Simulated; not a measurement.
# Eu2Si2K2S8, PBE: a self-consistent calculation at fixed positions

Program: an electronic-structure code (development build), plane waves with its own PAW datasets. The cell is a slab in vacuum. It was generated, and needn't be a real material.

## Input

Lengths are in Å, energies in eV and positions fractional. Keys for the starting density, mixing and convergence are left out.

```yaml
crystal:
  lattice:
    - [6.641771, 0.0, 0.0]
    - [-0.179459, -6.339661, 0.0]
    - [0.0, 0.0, 16.973808]
  atoms:
    - { symbol: Eu, position: [0.011383, 0.24589, 0.264989] }
    - { symbol: Eu, position: [0.613738, 0.734796, 0.313905] }
    - { symbol: Si, position: [0.495543, 0.195219, 0.209623] }
    - { symbol: Si, position: [0.132671, 0.726057, 0.37744] }
    - { symbol: K, position: [0.795797, 0.204355, 0.020748] }
    - { symbol: K, position: [0.309647, 0.702431, 0.092031] }
    - { symbol: S, position: [0.955188, 0.968288, 0.394322] }
    - { symbol: S, position: [0.697971, 0.466006, 0.194666] }
    - { symbol: S, position: [0.913159, 0.482088, 0.404736] }
    - { symbol: S, position: [0.727854, 0.964271, 0.18601] }
    - { symbol: S, position: [0.221721, 0.196619, 0.129645] }
    - { symbol: S, position: [0.407248, 0.723119, 0.458669] }
    - { symbol: S, position: [0.191115, 0.647102, 0.258706] }
    - { symbol: S, position: [0.433533, 0.152587, 0.331581] }
kpoints:
  mp_grid: { grid: [3, 3, 1], shift: [0.5, 0.0, 0.0] }
magnetization:
  spin_polarized: false
scf:
  occupations: { method: fermi_dirac }
  lower_state_search: "off"
hamiltonian:
  pseudopotentials: { kind: paw }
  xc: pbe
basis:
  ecutwfc: 420
```

## Result

- Free energy: -29098.6386 eV per cell, -2078.4742 eV per atom (its zero depends on the PAW datasets)
- Energy extrapolated to zero smearing: -29097.7961 eV per cell
- Valence electrons: 108
- k-points at the start of the run: 5
- Spin: not polarised

Electrons near each atom are the smooth valence density's integral over a sphere (radii in Å: Eu 1.40, Si 1.40, K 1.40, S 1.32). The spheres may overlap, only waves up to 11 Å⁻¹ are summed, and the values aren't ionic charges.

| Atom | Electrons |
|---|---|
| Eu 1 | 14.74 |
| Eu 2 | 14.71 |
| Si 3 | 3.88 |
| Si 4 | 4.19 |
| K 5 | 7.79 |
| K 6 | 7.82 |
| S 7 | 5.50 |
| S 8 | 5.47 |
| S 9 | 5.34 |
| S 10 | 5.45 |
| S 11 | 5.36 |
| S 12 | 5.20 |
| S 13 | 5.49 |
| S 14 | 5.34 |

Long-wave Fourier components of the smooth valence density, as the integral over the cell of the density times exp(-iG·r), in electrons:

| h k l | d, Å | Re | Im |
|---|---|---|---|
| 0 0 1 | 16.974 | -4.28 | -78.8 |
| 0 0 2 | 8.487 | -26.3 | 11.3 |
| 1 0 0 | 6.639 | 2.63 | 5.59 |
| 0 1 0 | 6.340 | 0.02 | 0.62 |
| 1 0 1 | 6.183 | 3.07 | -2.26 |
| 1 0 -1 | 6.183 | -4.62 | 2.23 |
| 0 1 1 | 5.939 | 2.27 | -13.7 |
| 0 1 -1 | 5.939 | 2.75 | -14.9 |
| 0 0 3 | 5.658 | 14.7 | 1.64 |
| 1 0 2 | 5.229 | -9.01 | -0.25 |
| 1 0 -2 | 5.229 | 5.33 | -6.68 |
| 0 1 2 | 5.079 | -9.05 | 4.15 |
| 0 1 -2 | 5.079 | 11.7 | 5.10 |
| 1 -1 0 | 4.651 | -3.97 | 24.9 |

This state isn't known to be the ground state. Spin polarisation was switched off, and a magnetic state may lie much lower.
